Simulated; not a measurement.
# Hf2Au, r2SCAN: a self-consistent calculation at fixed positions

Program: an electronic-structure code (development build), plane waves with its own PAW datasets. The cell is strained, with displaced atoms. It was generated, and needn't be a real material.

## Input

Lengths are in Å, energies in eV and positions fractional. Keys for the starting density, mixing and convergence are left out.

```yaml
crystal:
  lattice:
    - [0.085724, 3.355624, 0.06831]
    - [3.240513, 0.085724, 0.054481]
    - [1.565268, 1.597985, -5.895595]
  atoms:
    - { symbol: Hf, position: [0.301773, 0.31514, 0.328178] }
    - { symbol: Hf, position: [0.630667, 0.734323, 0.665072] }
    - { symbol: Au, position: [0.017619, 0.064427, 0.041466] }
kpoints:
  mp_grid: { grid: [6, 6, 3], shift: [0.5, 0.5, 0.0] }
magnetization:
  spin_polarized: false
scf:
  occupations: { method: fermi_dirac }
  lower_state_search: "off"
hamiltonian:
  pseudopotentials: { kind: paw }
  xc: r2scan
basis:
  ecutwfc: 500
```

## Result

- Free energy: -44630.2853 eV per cell, -14876.7618 eV per atom (its zero depends on the PAW datasets)
- Energy extrapolated to zero smearing: -44630.2625 eV per cell
- Valence electrons: 71
- k-points at the start of the run: 54
- Spin: not polarised

Electrons near each atom are the smooth valence density's integral over a sphere (radii in Å: Hf 1.40, Au 1.40). The spheres may overlap, only waves up to 11 Å⁻¹ are summed, and the values aren't ionic charges.

| Atom | Electrons |
|---|---|
| Hf 1 | 24.04 |
| Hf 2 | 23.85 |
| Au 3 | 17.99 |

Long-wave Fourier components of the smooth valence density, as the integral over the cell of the density times exp(-iG·r), in electrons:

| h k l | d, Å | Re | Im |
|---|---|---|---|
| 0 0 1 | 5.951 | -6.61 | -4.79 |
| 1 0 0 | 3.259 | -5.76 | -5.39 |
| 1 0 1 | 3.192 | -5.92 | -8.64 |
| 0 1 0 | 3.148 | 2.41 | -3.50 |
| 0 1 1 | 3.098 | -15.8 | -4.07 |
| 0 0 2 | 2.975 | -7.66 | -6.61 |
| 1 0 -1 | 2.611 | 40.8 | 7.45 |
| 0 1 -1 | 2.547 | 39.0 | -6.63 |
| 1 0 2 | 2.511 | 37.2 | 1.87 |
| 0 1 2 | 2.470 | 34.2 | -10.9 |
| 1 1 1 | 2.389 | 34.4 | -4.21 |
| 1 -1 0 | 2.270 | 33.0 | 12.0 |
| 1 1 0 | 2.258 | -12.0 | -5.29 |
| 1 1 2 | 2.179 | -2.30 | -7.55 |

This state isn't known to be the ground state.
